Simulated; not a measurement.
# VF6Cs2Tl, a composed functional: a self-consistent calculation at fixed positions

Program: an electronic-structure code (development build), plane waves with its own PAW datasets. The cell is strained, with displaced atoms. It was generated, and needn't be a real material.

## Input

Lengths are in Å, energies in eV and positions fractional. Keys for the starting density, mixing and convergence are left out.

```yaml
crystal:
  lattice:
    - [0.024604, 4.748375, 4.820641]
    - [4.606518, 0.043728, 4.801516]
    - [4.529654, 4.652386, 0.120592]
  atoms:
    - { symbol: V, position: [0.999182, 0.004085, 0.00451] }
    - { symbol: F, position: [0.778542, 0.234592, 0.203856] }
    - { symbol: F, position: [0.201664, 0.799228, 0.1986] }
    - { symbol: F, position: [0.215146, 0.779652, 0.802067] }
    - { symbol: F, position: [0.798106, 0.194727, 0.788816] }
    - { symbol: F, position: [0.222266, 0.218409, 0.784836] }
    - { symbol: F, position: [0.787637, 0.789614, 0.196639] }
    - { symbol: Cs, position: [0.243671, 0.25978, 0.229632] }
    - { symbol: Cs, position: [0.75951, 0.72864, 0.749659] }
    - { symbol: Tl, position: [0.493813, 0.492393, 0.507109] }
kpoints:
  mp_grid: { grid: [4, 4, 4], shift: [0.0, 0.5, 0.5] }
magnetization:
  spin_polarized: false
scf:
  occupations: { method: cold, width: 0.0561 }
  lower_state_search: "off"
hamiltonian:
  pseudopotentials: { kind: paw }
  xc:
    exchange: { pbe: { weight: 1.0, kappa: 0.687, mu: 0.1166 } }
    correlation: lyp
basis:
  ecutwfc: 420
```

## Result

- Free energy: -30058.2789 eV per cell, -3005.8279 eV per atom (its zero depends on the PAW datasets)
- Energy extrapolated to zero smearing: -30058.2641 eV per cell
- Valence electrons: 86
- k-points at the start of the run: 32
- Spin: not polarised

Electrons near each atom are the smooth valence density's integral over a sphere (radii in Å: V 1.40, F 0.96, Cs 1.40, Tl 1.40). The spheres may overlap, only waves up to 11 Å⁻¹ are summed, and the values aren't ionic charges.

| Atom | Electrons |
|---|---|
| V 1 | 12.83 |
| F 2 | 6.68 |
| F 3 | 6.70 |
| F 4 | 6.68 |
| F 5 | 6.68 |
| F 6 | 6.66 |
| F 7 | 6.66 |
| Cs 8 | 6.66 |
| Cs 9 | 6.66 |
| Tl 10 | 11.14 |

Long-wave Fourier components of the smooth valence density, as its integral over the cell times exp(-iG·r), in electrons:

| h k l | d, Å | Re | Im |
|---|---|---|---|
| 1 1 1 | 5.450 | 8.97 | -0.86 |
| 1 0 0 | 5.413 | 10.4 | -0.37 |
| 0 1 0 | 5.388 | 8.37 | -0.87 |
| 0 0 1 | 5.268 | 12.6 | 0.51 |
| 1 1 0 | 4.748 | 23.0 | 0.93 |
| 1 0 1 | 4.677 | 24.1 | -0.95 |
| 0 1 1 | 4.555 | 23.1 | 0.30 |
| 2 1 1 | 3.383 | 14.8 | 0.29 |
| 1 2 1 | 3.324 | 13.5 | 3.04 |
| 0 1 -1 | 3.283 | 15.0 | 1.25 |
| 1 -1 0 | 3.282 | 14.6 | -0.71 |
| 1 0 -1 | 3.251 | 14.3 | 0.47 |
| 1 1 2 | 3.244 | 14.8 | 0.71 |
| 2 2 1 | 2.887 | -0.19 | -1.04 |

This state isn't known to be the ground state.
